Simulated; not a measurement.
# Zr2S2Ni2, r2SCANh: a self-consistent calculation at fixed positions

Program: an electronic-structure code (development build), plane waves with its own PAW datasets. The cell is a known structure type with other elements put in, at an estimated volume. It was generated, and needn't be a real material.

## Input

Lengths are in Å, energies in eV and positions fractional. Keys for the starting density, mixing and convergence are left out.

```yaml
crystal:
  lattice:
    - [3.42983531, 0.0, 0.0]
    - [0.0, 3.42983531, 0.0]
    - [0.0, 0.0, 7.65465887]
  atoms:
    - { symbol: Zr, position: [0.0, 0.5, 0.263] }
    - { symbol: Zr, position: [0.5, 0.0, 0.737] }
    - { symbol: S, position: [0.0, 0.5, 0.62] }
    - { symbol: S, position: [0.5, 0.0, 0.38] }
    - { symbol: Ni, position: [0.0, 0.0, 0.0], spin: 2.0 }
    - { symbol: Ni, position: [0.5, 0.5, 0.0], spin: 2.0 }
kpoints:
  mp_grid: { grid: [3, 3, 1], shift: [0, 0, 0] }
magnetization:
  spin_polarized: true
scf:
  occupations: { method: fermi_dirac }
hamiltonian:
  pseudopotentials: { kind: paw }
  xc: r2scanh
basis:
  ecutwfc: 500
```

## Result

The hybrid ran on the mesh above. Its free energy and density were then corrected to a 5×5×3 mesh, by adding the change that an r2SCAN run showed between the two meshes.

- Free energy: -21895.0137 eV per cell, -3649.1690 eV per atom (its zero depends on the PAW datasets)
- Valence electrons: 72
- k-points at the start of the run: 3
- Spin: collinear, with every site's spin moment under 0.01 μB

Electrons near each atom are the smooth valence density's integral over a sphere (radii in Å: Zr 1.40, S 1.32, Ni 1.38). The spheres may overlap, only waves up to 11 Å⁻¹ are summed, and the values aren't ionic charges.

| Atom | Electrons |
|---|---|
| Zr 1 | 10.25 |
| Zr 2 | 10.25 |
| S 3 | 5.64 |
| S 4 | 5.64 |
| Ni 5 | 17.96 |
| Ni 6 | 17.96 |

Long-wave Fourier components of the smooth valence density, as its integral over the cell times exp(-iG·r), in electrons:

| h k l | d, Å | Re | Im |
|---|---|---|---|
| 0 0 1 | 7.655 | 25.0 | 0.00 |
| 0 0 2 | 3.827 | 16.0 | 0.00 |
| 0 1 1 | 3.130 | 0.00 | 8.41 |
| 0 1 -1 | 3.130 | 0.00 | -8.41 |
| 1 0 1 | 3.130 | 0.00 | -8.41 |
| 1 0 -1 | 3.130 | 0.00 | 8.41 |
| 0 1 2 | 2.554 | 0.00 | 2.29 |
| 0 1 -2 | 2.554 | 0.00 | -2.29 |
| 1 0 2 | 2.554 | 0.00 | -2.29 |
| 1 0 -2 | 2.554 | 0.00 | 2.29 |
| 0 0 3 | 2.552 | 29.9 | 0.00 |
| 1 1 0 | 2.425 | 11.9 | 0.00 |
| 1 -1 0 | 2.425 | 11.9 | 0.00 |
| 1 1 1 | 2.312 | 26.2 | 0.00 |

This state isn't known to be the ground state.
